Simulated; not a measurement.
# YS, Hartree-Fock: a self-consistent calculation at fixed positions

Program: an electronic-structure code (development build), plane waves with its own PAW datasets. The cell is a known structure type with other elements put in, then strained and with its atoms displaced. It was generated, and needn't be a real material.

## Input

Lengths are in Å, energies in eV and positions fractional. Keys for the starting density, mixing and convergence are left out.

```yaml
crystal:
  lattice:
    - [0.00926, 2.777107, 2.773204]
    - [2.770227, 0.009784, 2.77268]
    - [2.772054, 2.77841, 0.007957]
  atoms:
    - { symbol: "Y", position: [0.005772, 0.949118, 0.996231] }
    - { symbol: S, position: [0.446261, 0.459453, 0.685266] }
kpoints:
  mp_grid: { grid: [3, 3, 3], shift: [0, 0, 0] }
magnetization:
  spin_polarized: false
scf:
  occupations: { method: fermi_dirac, width: 0.0112 }
hamiltonian:
  pseudopotentials: { kind: paw }
  xc: hf
basis:
  ecutwfc: 420
```

## Result

The hybrid ran on the mesh above. Its free energy and density were then corrected to a 6×6×6 mesh, by adding the change that a PBE run showed between the two meshes.

- Free energy: -4694.5428 eV per cell, -2347.2714 eV per atom (its zero depends on the PAW datasets)
- Valence electrons: 17
- k-points at the start of the run: 14
- Spin: not polarised

Electrons near each atom are the smooth valence density's integral over a sphere (radii in Å: Y 1.40, S 1.32). The spheres may overlap, only waves up to 11 Å⁻¹ are summed, and the values aren't ionic charges.

| Atom | Electrons |
|---|---|
| Y 1 | 9.09 |
| S 2 | 5.79 |

Long-wave Fourier components of the smooth valence density, as its integral over the cell times exp(-iG·r), in electrons:

| h k l | d, Å | Re | Im |
|---|---|---|---|
| 1 1 1 | 3.208 | 2.83 | 3.43 |
| 0 0 1 | 3.196 | 4.47 | 2.93 |
| 1 0 0 | 3.194 | 2.71 | -1.24 |
| 0 1 0 | 3.193 | 2.35 | 0.97 |
| 1 0 1 | 2.773 | 6.33 | -1.76 |
| 1 1 0 | 2.769 | 6.47 | 2.61 |
| 0 1 1 | 2.767 | 5.81 | -0.25 |
| 1 1 2 | 1.962 | 2.43 | 0.12 |
| 2 1 1 | 1.962 | 3.37 | 0.55 |
| 1 2 1 | 1.960 | 2.84 | 1.31 |
| 0 1 -1 | 1.956 | 2.70 | 1.55 |
| 1 -1 0 | 1.954 | 3.08 | -0.82 |
| 1 0 -1 | 1.954 | 2.69 | 0.58 |
| 2 1 2 | 1.675 | 1.79 | 0.68 |

A later search on this cell and these settings reached a lower state, so the state above isn't the ground state.
